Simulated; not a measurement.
# Ba2F2Zn2Sb2, a composed functional: a self-consistent calculation at fixed positions

Program: an electronic-structure code (development build), plane waves with its own PAW datasets. The cell is strained, with displaced atoms. It was generated, and needn't be a real material.

## Input

Lengths are in Å, energies in eV and positions fractional. Keys for the starting density, mixing and convergence are left out.

```yaml
crystal:
  lattice:
    - [4.39205, 0.006113, -0.025334]
    - [0.006113, 4.392938, -0.050723]
    - [-0.055818, -0.111757, 9.587338]
  atoms:
    - { symbol: Ba, position: [0.765564, 0.664514, 0.354137] }
    - { symbol: Ba, position: [0.243765, 0.225038, 0.662519] }
    - { symbol: F, position: [0.195321, 0.737033, 0.500092] }
    - { symbol: F, position: [0.803702, 0.216732, 0.508125] }
    - { symbol: Zn, position: [0.257896, 0.749856, 0.997753] }
    - { symbol: Zn, position: [0.736953, 0.173007, 0.991824] }
    - { symbol: Sb, position: [0.29243, 0.236476, 0.192988] }
    - { symbol: Sb, position: [0.71333, 0.687213, 0.818405] }
kpoints:
  mp_grid: { grid: [4, 4, 2], shift: [0.5, 0.0, 0.5] }
magnetization:
  spin_polarized: false
scf:
  occupations: { method: fermi_dirac, width: 0.0216 }
  lower_state_search: "off"
hamiltonian:
  pseudopotentials: { kind: paw }
  xc: { exchange: rpbe, correlation: pbe }
basis:
  ecutwfc: 420
```

## Result

- Free energy: -33181.9724 eV per cell, -4147.7465 eV per atom (its zero depends on the PAW datasets)
- Energy extrapolated to zero smearing: -33181.9724 eV per cell
- Valence electrons: 88
- k-points at the start of the run: 16
- Spin: not polarised

Electrons near each atom are the smooth valence density's integral over a sphere (radii in Å: Ba 1.40, F 0.96, Zn 1.40, Sb 1.40). The spheres may overlap, only waves up to 11 Å⁻¹ are summed, and the values aren't ionic charges.

| Atom | Electrons |
|---|---|
| Ba 1 | 7.45 |
| Ba 2 | 7.42 |
| F 3 | 6.73 |
| F 4 | 6.73 |
| Zn 5 | 11.10 |
| Zn 6 | 11.11 |
| Sb 7 | 13.20 |
| Sb 8 | 13.28 |

Long-wave Fourier components of the smooth valence density, as its integral over the cell times exp(-iG·r), in electrons:

| h k l | d, Å | Re | Im |
|---|---|---|---|
| 0 0 1 | 9.585 | 10.1 | 1.20 |
| 0 0 2 | 4.793 | 11.9 | 2.32 |
| 0 1 0 | 4.392 | -0.09 | -0.31 |
| 1 0 0 | 4.392 | -1.92 | 0.08 |
| 0 1 -1 | 4.028 | 14.3 | 2.89 |
| 1 0 -1 | 4.010 | 3.73 | -0.01 |
| 1 0 1 | 3.975 | -19.5 | 0.50 |
| 0 1 1 | 3.958 | -7.42 | -0.28 |
| 0 1 -2 | 3.276 | 26.7 | 9.05 |
| 1 0 -2 | 3.257 | 26.4 | 1.62 |
| 1 0 2 | 3.219 | -14.4 | 1.48 |
| 0 1 2 | 3.201 | -12.6 | -1.96 |
| 0 0 3 | 3.195 | -3.97 | 3.27 |
| 1 1 0 | 3.110 | 3.21 | -0.20 |

This state isn't known to be the ground state.
